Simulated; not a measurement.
# Rb4Cl12V3, r2SCAN: a self-consistent calculation at fixed positions

Program: an electronic-structure code (development build), plane waves with its own PAW datasets. The cell is a crystal's, with a point defect. It was generated, and needn't be a real material.

## Input

Lengths are in Å, energies in eV and positions fractional. Keys for the starting density, mixing and convergence are left out.

```yaml
crystal:
  lattice:
    - [7.18556, -0.027262, -0.011806]
    - [-3.626411, 6.187076, 6.011206]
    - [3.606369, -6.208436, 6.021193]
  atoms:
    - { symbol: Rb, position: [0.322351, 0.703558, 0.042626] }
    - { symbol: Rb, position: [0.326173, 0.200402, 0.537147] }
    - { symbol: Rb, position: [0.678385, 0.8005, 0.448213] }
    - { symbol: Rb, position: [0.664683, 0.288009, 0.963674] }
    - { symbol: Cl, position: [0.160624, 0.785385, 0.459512] }
    - { symbol: Cl, position: [0.164052, 0.292146, 0.958223] }
    - { symbol: Cl, position: [0.832085, 0.451627, 0.291103] }
    - { symbol: Cl, position: [0.841222, 0.962132, 0.7981] }
    - { symbol: Cl, position: [0.681615, 0.036984, 0.19893] }
    - { symbol: Cl, position: [0.673791, 0.528586, 0.710247] }
    - { symbol: Cl, position: [0.842935, 0.712951, 0.037359] }
    - { symbol: Cl, position: [0.847218, 0.211895, 0.543681] }
    - { symbol: Cl, position: [0.161886, 0.037907, 0.201418] }
    - { symbol: Cl, position: [0.159994, 0.540454, 0.710366] }
    - { symbol: Cl, position: [0.330392, 0.458967, 0.284011] }
    - { symbol: Cl, position: [0.329564, 0.953323, 0.788317] }
    - { symbol: V, position: [0.998271, 0.997696, 0.012748] }
    - { symbol: V, position: [0.98543, 0.499514, 0.506238] }
    - { symbol: V, position: [0.996635, 0.744694, 0.745287] }
kpoints:
  mp_grid: { grid: [3, 2, 2], shift: [0.0, 0.5, 0.5] }
magnetization:
  spin_polarized: false
scf:
  occupations: { method: fermi_dirac }
  lower_state_search: "off"
hamiltonian:
  pseudopotentials: { kind: paw }
  xc: r2scan
basis:
  ecutwfc: 500
```

## Result

- Free energy: -34896.9225 eV per cell, -1836.6801 eV per atom (its zero depends on the PAW datasets)
- Energy extrapolated to zero smearing: -34896.4907 eV per cell
- Valence electrons: 159
- k-points at the start of the run: 6
- Spin: not polarised

Electrons near each atom are the smooth valence density's integral over a sphere (radii in Å: Rb 1.40, Cl 1.28, V 1.40). The spheres may overlap, only waves up to 11 Å⁻¹ are summed, and the values aren't ionic charges.

| Atom | Electrons |
|---|---|
| Rb 1 | 7.43 |
| Rb 2 | 7.43 |
| Rb 3 | 7.43 |
| Rb 4 | 7.43 |
| Cl 5 | 6.24 |
| Cl 6 | 6.18 |
| Cl 7 | 6.18 |
| Cl 8 | 6.22 |
| Cl 9 | 6.21 |
| Cl 10 | 6.25 |
| Cl 11 | 6.24 |
| Cl 12 | 6.19 |
| Cl 13 | 6.21 |
| Cl 14 | 6.22 |
| Cl 15 | 6.17 |
| Cl 16 | 6.22 |
| V 17 | 11.80 |
| V 18 | 11.75 |
| V 19 | 11.82 |

Long-wave Fourier components of the smooth valence density, as its integral over the cell times exp(-iG·r), in electrons:

| h k l | d, Å | Re | Im |
|---|---|---|---|
| 0 0 1 | 8.640 | 1.06 | 10.7 |
| 0 1 0 | 8.609 | 0.05 | 11.4 |
| 1 -1 1 | 6.234 | 33.3 | -0.97 |
| 1 0 0 | 6.192 | 35.4 | 1.21 |
| 0 1 -1 | 6.184 | 31.2 | 1.80 |
| 1 -1 0 | 6.178 | -0.51 | -12.1 |
| 1 0 1 | 6.160 | -0.43 | 10.4 |
| 0 1 1 | 6.016 | 11.7 | -1.73 |
| 1 -1 2 | 4.383 | -0.95 | 9.31 |
| 1 -2 1 | 4.381 | -1.63 | -12.9 |
| 1 0 -1 | 4.360 | -0.94 | -11.1 |
| 1 1 0 | 4.346 | 0.48 | 10.4 |
| 1 -2 0 | 4.331 | 13.9 | 2.49 |
| 1 0 2 | 4.327 | 6.66 | -2.85 |

This state isn't known to be the ground state.
